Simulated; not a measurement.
# Bi6Si2O7, a composed functional: a self-consistent calculation at fixed positions

Program: an electronic-structure code (development build), plane waves with its own PAW datasets. The cell is a known structure type with other elements put in, at an estimated volume. It was generated, and needn't be a real material.

## Input

Lengths are in Å, energies in eV and positions fractional. Keys for the starting density, mixing and convergence are left out.

```yaml
crystal:
  lattice:
    - [6.090629, 3.978209, 0.0]
    - [6.090629, -3.978209, 0.0]
    - [2.298501, 0.0, -5.767077]
  atoms:
    - { symbol: Bi, position: [0.114, 0.114, 0.951] }
    - { symbol: Bi, position: [0.886, 0.886, 0.049] }
    - { symbol: Bi, position: [0.3578, 0.8732, 0.4211] }
    - { symbol: Bi, position: [0.1268, 0.6422, 0.5789] }
    - { symbol: Bi, position: [0.6422, 0.1268, 0.5789] }
    - { symbol: Bi, position: [0.8732, 0.3578, 0.4211] }
    - { symbol: Si, position: [0.6491, 0.6491, 0.895] }
    - { symbol: Si, position: [0.3509, 0.3509, 0.105] }
    - { symbol: O, position: [0.303, 0.303, 0.887] }
    - { symbol: O, position: [0.697, 0.697, 0.113] }
    - { symbol: O, position: [0.479, 0.143, 0.272] }
    - { symbol: O, position: [0.857, 0.521, 0.728] }
    - { symbol: O, position: [0.521, 0.857, 0.728] }
    - { symbol: O, position: [0.143, 0.479, 0.272] }
    - { symbol: O, position: [0.5, 0.5, 0.0] }
kpoints:
  mp_grid: { grid: [3, 3, 3], shift: [0.5, 0.5, 0.5] }
magnetization:
  spin_polarized: false
scf:
  occupations: { method: methfessel_paxton, width: 0.0681 }
  lower_state_search: "off"
hamiltonian:
  pseudopotentials: { kind: paw }
  xc: { exchange: { rpbe: 0.36, b88: 0.64 }, correlation: pbe }
basis:
  ecutwfc: 420
```

## Result

- Free energy: -79838.2729 eV per cell, -5322.5515 eV per atom (its zero depends on the PAW datasets)
- Energy extrapolated to zero smearing: -79838.2726 eV per cell
- Valence electrons: 140
- k-points at the start of the run: 10
- Spin: not polarised

Electrons near each atom are the smooth valence density's integral over a sphere (radii in Å: Bi 1.40, Si 1.40, O 0.95). The spheres may overlap, only waves up to 11 Å⁻¹ are summed, and the values aren't ionic charges.

| Atom | Electrons |
|---|---|
| Bi 1 | 12.87 |
| Bi 2 | 12.87 |
| Bi 3 | 12.80 |
| Bi 4 | 12.80 |
| Bi 5 | 12.80 |
| Bi 6 | 12.80 |
| Si 7 | 6.63 |
| Si 8 | 6.63 |
| O 9 | 5.77 |
| O 10 | 5.77 |
| O 11 | 5.77 |
| O 12 | 5.77 |
| O 13 | 5.77 |
| O 14 | 5.77 |
| O 15 | 5.89 |

Long-wave Fourier components of the smooth valence density, as its integral over the cell times exp(-iG·r), in electrons:

| h k l | d, Å | Re | Im |
|---|---|---|---|
| 0 1 0 | 6.509 | 4.14 | 0.00 |
| 1 0 0 | 6.509 | 4.14 | 0.00 |
| 0 0 1 | 5.767 | -4.43 | 0.00 |
| 1 1 0 | 5.658 | -11.3 | 0.00 |
| 1 1 1 | 5.089 | -3.39 | 0.00 |
| 0 1 1 | 4.861 | 3.53 | 0.00 |
| 1 0 1 | 4.861 | 3.53 | 0.00 |
| 1 -1 0 | 3.978 | -11.4 | 0.00 |
| 0 1 -1 | 3.922 | 5.70 | 0.00 |
| 1 0 -1 | 3.922 | 5.70 | 0.00 |
| 1 2 1 | 3.490 | -2.59 | 0.00 |
| 2 1 1 | 3.490 | -2.59 | 0.00 |
| 1 1 -1 | 3.450 | -0.49 | 0.00 |
| 1 2 0 | 3.408 | 3.73 | 0.00 |

This state isn't known to be the ground state.
